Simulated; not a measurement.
# YNaSe2, HSE06: a self-consistent calculation at fixed positions

Program: an electronic-structure code (development build), plane waves with its own PAW datasets. The cell is a known structure type with other elements put in, then strained and with its atoms displaced. It was generated, and needn't be a real material.

## Input

Lengths are in Å, energies in eV and positions fractional. Keys for the starting density, mixing and convergence are left out.

```yaml
crystal:
  lattice:
    - [4.031779, -0.006492, 0.047126]
    - [-2.021512, 3.613602, -0.019569]
    - [-1.938964, 1.214409, 6.801527]
  atoms:
    - { symbol: "Y", position: [0.559888, 0.554851, 0.465372] }
    - { symbol: Na, position: [0.03753, 0.998275, 0.005572] }
    - { symbol: Se, position: [0.193251, 0.714353, 0.744602] }
    - { symbol: Se, position: [0.782416, 0.26122, 0.253524] }
kpoints:
  mp_grid: { grid: [3, 3, 2], shift: [0, 0, 0] }
magnetization:
  spin_polarized: false
scf:
  occupations: { method: fermi_dirac, width: 0.0512 }
hamiltonian:
  pseudopotentials: { kind: paw }
  xc: hse06
basis:
  ecutwfc: 420
```

## Result

The hybrid ran on the mesh above. Its free energy and density were then corrected to a 5×5×3 mesh, by adding the change that a PBE run showed between the two meshes.

- Free energy: -16285.7817 eV per cell, -4071.4454 eV per atom (its zero depends on the PAW datasets)
- Valence electrons: 52
- k-points at the start of the run: 10
- Spin: not polarised

Electrons near each atom are the smooth valence density's integral over a sphere (radii in Å: Y 1.40, Na 1.40, Se 1.40). The spheres may overlap, only waves up to 11 Å⁻¹ are summed, and the values aren't ionic charges.

| Atom | Electrons |
|---|---|
| Y 1 | 8.81 |
| Na 2 | 8.30 |
| Se 3 | 15.09 |
| Se 4 | 15.24 |

Long-wave Fourier components of the smooth valence density, as the integral over the cell of the density times exp(-iG·r), in electrons:

| h k l | d, Å | Re | Im |
|---|---|---|---|
| 0 0 1 | 6.822 | -1.46 | -2.15 |
| 0 1 0 | 3.554 | -2.25 | 1.87 |
| 1 0 0 | 3.477 | 7.87 | 1.12 |
| 1 -1 -1 | 3.462 | -1.45 | 0.00 |
| 0 0 2 | 3.411 | -11.3 | 1.75 |
| 0 1 1 | 3.407 | -10.4 | -2.87 |
| 1 -1 0 | 3.352 | -10.7 | -1.89 |
| 1 0 -1 | 3.303 | -11.0 | -6.24 |
| 0 1 -1 | 2.947 | 32.4 | -0.90 |
| 1 0 1 | 2.926 | 31.7 | -0.86 |
| 1 -1 -2 | 2.877 | 32.1 | -3.64 |
| 0 1 2 | 2.711 | 5.94 | -0.37 |
| 1 -1 1 | 2.697 | 4.93 | -2.57 |
| 1 0 -2 | 2.639 | -1.22 | 1.94 |

This state isn't known to be the ground state.
